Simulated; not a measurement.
# PrRh3Si2, PBE: a self-consistent calculation at fixed positions

Program: an electronic-structure code (development build), plane waves with its own PAW datasets. The cell is a known structure type with other elements put in, then strained and with its atoms displaced. It was generated, and needn't be a real material.

## Input

Lengths are in Å, energies in eV and positions fractional. Keys for the starting density, mixing and convergence are left out.

```yaml
crystal:
  lattice:
    - [2.984948, 5.125683, -0.101881]
    - [-2.939336, 5.099348, -0.037536]
    - [-0.03658, -0.04576, 3.268081]
  atoms:
    - { symbol: Pr, position: [0.936435, 0.037451, 0.975921], spin: 2.0 }
    - { symbol: Rh, position: [0.518655, 0.442898, 0.527197], spin: 1.0 }
    - { symbol: Rh, position: [0.531074, 0.031901, 0.508255], spin: 1.0 }
    - { symbol: Rh, position: [0.948325, 0.56615, 0.465816], spin: 1.0 }
    - { symbol: Si, position: [0.310479, 0.375557, 0.03011] }
    - { symbol: Si, position: [0.664792, 0.68122, 0.971841] }
kpoints:
  mp_grid: { grid: [4, 4, 6], shift: [0.5, 0.5, 0.0] }
magnetization:
  spin_polarized: true
scf:
  occupations: { method: fermi_dirac }
hamiltonian:
  pseudopotentials: { kind: paw }
  xc: pbe
basis:
  ecutwfc: 420
```

## Result

- Free energy: -27417.5760 eV per cell, -4569.5960 eV per atom (its zero depends on the PAW datasets)
- Energy extrapolated to zero smearing: -27417.4413 eV per cell
- Valence electrons: 72
- k-points at the start of the run: 48
- Spin: collinear
- Total spin moment of the cell: about 2.2 μB

Electrons near each atom are the smooth valence density's integral over a sphere (radii in Å: Pr 1.40, Rh 1.40, Si 1.40). The spheres may overlap, only waves up to 11 Å⁻¹ are summed, and the values aren't ionic charges. The spin moments are the program's own, from other spheres that don't overlap.

| Atom | Electrons | Spin moment, μB |
|---|---|---|
| Pr 1 | 10.57 | 2.04 |
| Rh 2 | 16.89 | -0.02 |
| Rh 3 | 16.76 | -0.03 |
| Rh 4 | 16.77 | -0.01 |
| Si 5 | 4.32 | 0.00 |
| Si 6 | 4.25 | 0.00 |

Long-wave Fourier components of the smooth valence density, as its integral over the cell times exp(-iG·r), in electrons:

| h k l | d, Å | Re | Im |
|---|---|---|---|
| 1 0 0 | 5.144 | -8.39 | 12.7 |
| 1 1 0 | 5.111 | -6.83 | 12.2 |
| 0 1 0 | 5.106 | -6.29 | -3.79 |
| 0 0 1 | 3.267 | -25.1 | 1.02 |
| 2 1 0 | 2.964 | -5.46 | -6.87 |
| 1 -1 0 | 2.962 | -2.69 | -8.32 |
| 1 2 0 | 2.943 | -0.89 | -6.14 |
| 1 0 -1 | 2.799 | 14.5 | -0.75 |
| 1 1 -1 | 2.787 | 13.7 | -10.3 |
| 0 1 1 | 2.758 | 13.6 | 2.19 |
| 0 1 -1 | 2.745 | 10.6 | -1.15 |
| 1 1 1 | 2.719 | 12.9 | -2.12 |
| 1 0 1 | 2.717 | 13.6 | -7.82 |
| 2 0 0 | 2.572 | 27.2 | 3.14 |

This state isn't known to be the ground state. An open f shell has many self-consistent states, and a run often ends in a higher one.
